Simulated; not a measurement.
# Sr2CuO2Cl2, PBE with spin-orbit coupling: a self-consistent calculation at fixed positions

Program: an electronic-structure code (development build), plane waves with its own PAW datasets. The cell is strained, with displaced atoms. It was generated, and needn't be a real material.

## Input

Lengths are in Å, energies in eV and positions fractional. Keys for the starting density, mixing and convergence are left out.

```yaml
crystal:
  lattice:
    - [-0.020552, 3.981562, 0.041778]
    - [3.967238, -0.020552, 0.087311]
    - [1.801817, 1.89843, -7.952317]
  atoms:
    - { symbol: Sr, position: [0.390415, 0.389612, 0.216423] }
    - { symbol: Sr, position: [0.605139, 0.615317, 0.778897] }
    - { symbol: Cu, position: [0.008837, 0.006847, 0.999816], spin: 1, spin_axis: [0.21522, 0.22676, -0.94987] }
    - { symbol: O, position: [0.507972, 0.995262, 0.999411] }
    - { symbol: O, position: [0.011958, 0.497429, 3.8e-05] }
    - { symbol: Cl, position: [0.183328, 0.182334, 0.629032] }
    - { symbol: Cl, position: [0.817223, 0.822026, 0.363852] }
kpoints:
  mp_grid: { grid: [5, 5, 3], shift: [0.5, 0.5, 0.5] }
magnetization:
  noncollinear: true
  spin_orbit: true
scf:
  occupations: { method: fermi_dirac }
hamiltonian:
  pseudopotentials: { kind: paw_fr }
  xc: pbe
basis:
  ecutwfc: 420
```

## Result

- Free energy: -17018.6060 eV per cell, -2431.2294 eV per atom (its zero depends on the PAW datasets)
- Energy extrapolated to zero smearing: -17018.5811 eV per cell
- Valence electrons: 65
- k-points at the start of the run: 75
- Spin: spinor wavefunctions
- Total spin moment of the cell: about (0.0, 0.0, -0.1) μB

Electrons near each atom are the smooth valence density's integral over a sphere (radii in Å: Sr 1.40, Cu 1.40, O 0.95, Cl 1.28). The spheres may overlap, only waves up to 11 Å⁻¹ are summed, and the values aren't ionic charges. The spin moments are the program's own, under a smooth weight round each atom that overlaps its neighbours', so an atom can show some of a neighbour's spin and they needn't add up to the total.

| Atom | Electrons | Spin moment (x, y, z), μB |
|---|---|---|
| Sr 1 | 8.05 | 0.00, 0.00, 0.00 |
| Sr 2 | 8.04 | 0.00, 0.00, 0.00 |
| Cu 3 | 18.91 | 0.02, 0.02, -0.10 |
| O 4 | 5.64 | 0.01, 0.01, -0.03 |
| O 5 | 5.65 | 0.01, 0.01, -0.03 |
| Cl 6 | 6.26 | 0.00, 0.00, 0.00 |
| Cl 7 | 6.26 | 0.00, 0.00, 0.00 |

Long-wave Fourier components of the smooth valence density, as the integral over the cell of the density times exp(-iG·r), in electrons:

| h k l | d, Å | Re | Im |
|---|---|---|---|
| 0 0 1 | 8.010 | 24.6 | -0.11 |
| 0 0 2 | 4.005 | 14.3 | -0.30 |
| 0 1 0 | 3.888 | 10.8 | -0.53 |
| 1 0 0 | 3.882 | 10.3 | -1.15 |
| 1 0 1 | 3.844 | 10.5 | -1.19 |
| 0 1 1 | 3.810 | 10.1 | -0.53 |
| 0 1 -1 | 3.252 | 12.3 | -0.50 |
| 1 0 -1 | 3.224 | 12.0 | -0.78 |
| 1 0 2 | 3.160 | 12.2 | -1.04 |
| 0 1 2 | 3.119 | 12.0 | -0.65 |
| 1 -1 0 | 2.825 | 20.5 | 0.90 |
| 1 1 1 | 2.794 | 20.2 | -0.88 |
| 1 -1 1 | 2.677 | 2.83 | 0.47 |
| 1 1 0 | 2.676 | 2.97 | -0.96 |

This state isn't known to be the ground state.
